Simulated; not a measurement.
# Pd2Zr4, a composed functional: a self-consistent calculation at fixed positions

Program: an electronic-structure code (development build), plane waves with its own PAW datasets. The cell is a known structure type with other elements put in, at an estimated volume. It was generated, and needn't be a real material.

## Input

Lengths are in Å, energies in eV and positions fractional. Keys for the starting density, mixing and convergence are left out.

```yaml
crystal:
  lattice:
    - [0.0, 0.0, 5.155749]
    - [3.186479, -3.186479, 2.577874]
    - [3.186479, 3.186479, -2.577874]
  atoms:
    - { symbol: Pd, position: [0.25, 0.0, 0.0] }
    - { symbol: Pd, position: [0.75, 0.0, 0.0] }
    - { symbol: Zr, position: [0.66, 0.5, 0.82] }
    - { symbol: Zr, position: [0.16, 0.18, 0.5] }
    - { symbol: Zr, position: [0.34, 0.5, 0.18] }
    - { symbol: Zr, position: [0.84, 0.82, 0.5] }
kpoints:
  mp_grid: { grid: [3, 2, 2], shift: [0, 0, 0] }
magnetization:
  spin_polarized: false
scf:
  occupations: { method: fermi_dirac }
hamiltonian:
  pseudopotentials: { kind: paw }
  xc: { exchange: pbe, correlation: pbe, exx: { coeff: 0.075 } }
basis:
  ecutwfc: 420
```

## Result

The hybrid ran on the mesh above. Its free energy and density were then corrected to a 5×4×4 mesh, by adding the change that a PBE run showed between the two meshes.

- Free energy: -30686.0784 eV per cell, -5114.3464 eV per atom (its zero depends on the PAW datasets)
- Valence electrons: 84
- k-points at the start of the run: 6
- Spin: not polarised

Electrons near each atom are the smooth valence density's integral over a sphere (radii in Å: Pd 1.40, Zr 1.40). The spheres may overlap, only waves up to 11 Å⁻¹ are summed, and the values aren't ionic charges.

| Atom | Electrons |
|---|---|
| Pd 1 | 17.89 |
| Pd 2 | 17.89 |
| Zr 3 | 10.28 |
| Zr 4 | 10.28 |
| Zr 5 | 10.28 |
| Zr 6 | 10.28 |

Long-wave Fourier components of the smooth valence density, as the integral over the cell of the density times exp(-iG·r), in electrons:

| h k l | d, Å | Re | Im |
|---|---|---|---|
| 0 0 1 | 4.506 | 19.5 | 0.00 |
| 0 1 0 | 4.506 | 19.5 | 0.00 |
| 0 1 1 | 3.187 | 13.5 | 0.00 |
| 0 1 -1 | 3.187 | 13.5 | 0.00 |
| 2 1 -1 | 2.578 | -0.95 | 0.00 |
| 1 -1 -1 | 2.494 | -14.1 | 0.00 |
| 1 0 1 | 2.494 | -14.1 | 0.00 |
| 1 0 -2 | 2.494 | 14.1 | 0.00 |
| 1 1 1 | 2.494 | 14.1 | 0.00 |
| 1 1 -2 | 2.494 | -14.1 | 0.00 |
| 1 2 0 | 2.494 | -14.1 | 0.00 |
| 1 2 -1 | 2.494 | 14.1 | 0.00 |
| 1 -1 0 | 2.494 | 14.1 | 0.00 |
| 0 0 2 | 2.253 | 20.1 | 0.00 |

This state isn't known to be the ground state.
